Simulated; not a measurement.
# K4Hg2O4, PBE: a self-consistent calculation at fixed positions

Program: an electronic-structure code (development build), plane waves with its own PAW datasets. The cell is strained, with displaced atoms. It was generated, and needn't be a real material.

## Input

Lengths are in Å, energies in eV and positions fractional. Keys for the starting density, mixing and convergence are left out.

```yaml
crystal:
  lattice:
    - [0.073052, 7.723362, -0.177007]
    - [4.08474, 0.036526, -0.04887]
    - [2.146976, 2.105471, -6.779975]
  atoms:
    - { symbol: K, position: [0.180494, 0.356346, 0.364119] }
    - { symbol: K, position: [0.674398, 0.3203, 0.341023] }
    - { symbol: K, position: [0.337989, 0.601603, 0.66844] }
    - { symbol: K, position: [0.82104, 0.632596, 0.686298] }
    - { symbol: Hg, position: [0.964127, 0.041105, 0.991976] }
    - { symbol: Hg, position: [0.504186, 0.994448, 0.007736] }
    - { symbol: O, position: [0.098189, 0.148477, 0.713909] }
    - { symbol: O, position: [0.553239, 0.174803, 0.733914] }
    - { symbol: O, position: [0.437721, 0.832897, 0.283448] }
    - { symbol: O, position: [0.935851, 0.838303, 0.27162] }
kpoints:
  mp_grid: { grid: [3, 5, 3], shift: [0.0, 0.5, 0.0] }
magnetization:
  spin_polarized: false
scf:
  occupations: { method: fermi_dirac }
  lower_state_search: "off"
hamiltonian:
  pseudopotentials: { kind: paw }
  xc: pbe
basis:
  ecutwfc: 420
```

## Result

- Free energy: -36047.2625 eV per cell, -3604.7262 eV per atom (its zero depends on the PAW datasets)
- Energy extrapolated to zero smearing: -36047.2625 eV per cell
- Valence electrons: 100
- k-points at the start of the run: 23
- Spin: not polarised

Electrons near each atom are the smooth valence density's integral over a sphere (radii in Å: K 1.40, Hg 1.40, O 0.95). The spheres may overlap, only waves up to 11 Å⁻¹ are summed, and the values aren't ionic charges.

| Atom | Electrons |
|---|---|
| K 1 | 7.93 |
| K 2 | 7.88 |
| K 3 | 7.94 |
| K 4 | 7.87 |
| Hg 5 | 19.03 |
| Hg 6 | 19.27 |
| O 7 | 5.65 |
| O 8 | 5.70 |
| O 9 | 5.69 |
| O 10 | 5.60 |

Long-wave Fourier components of the smooth valence density, as the integral over the cell of the density times exp(-iG·r), in electrons:

| h k l | d, Å | Re | Im |
|---|---|---|---|
| 1 0 0 | 7.327 | -2.26 | 3.40 |
| 0 0 1 | 6.705 | 15.7 | 1.54 |
| 1 0 1 | 5.978 | 1.04 | 7.29 |
| 1 0 -1 | 4.312 | -1.17 | 5.09 |
| 0 1 1 | 3.933 | 37.5 | -3.72 |
| 0 1 0 | 3.880 | 24.4 | -5.33 |
| 2 0 1 | 3.754 | 30.9 | 5.54 |
| 2 0 0 | 3.663 | 26.3 | 5.33 |
| 1 1 1 | 3.623 | 1.00 | -1.29 |
| 1 -1 0 | 3.552 | 0.41 | 6.75 |
| 1 0 2 | 3.496 | 0.06 | 3.95 |
| 0 0 2 | 3.352 | -1.52 | 2.09 |
| 1 -1 -1 | 3.326 | -4.03 | 0.75 |
| 1 1 0 | 3.318 | -0.44 | 1.28 |

This state isn't known to be the ground state.
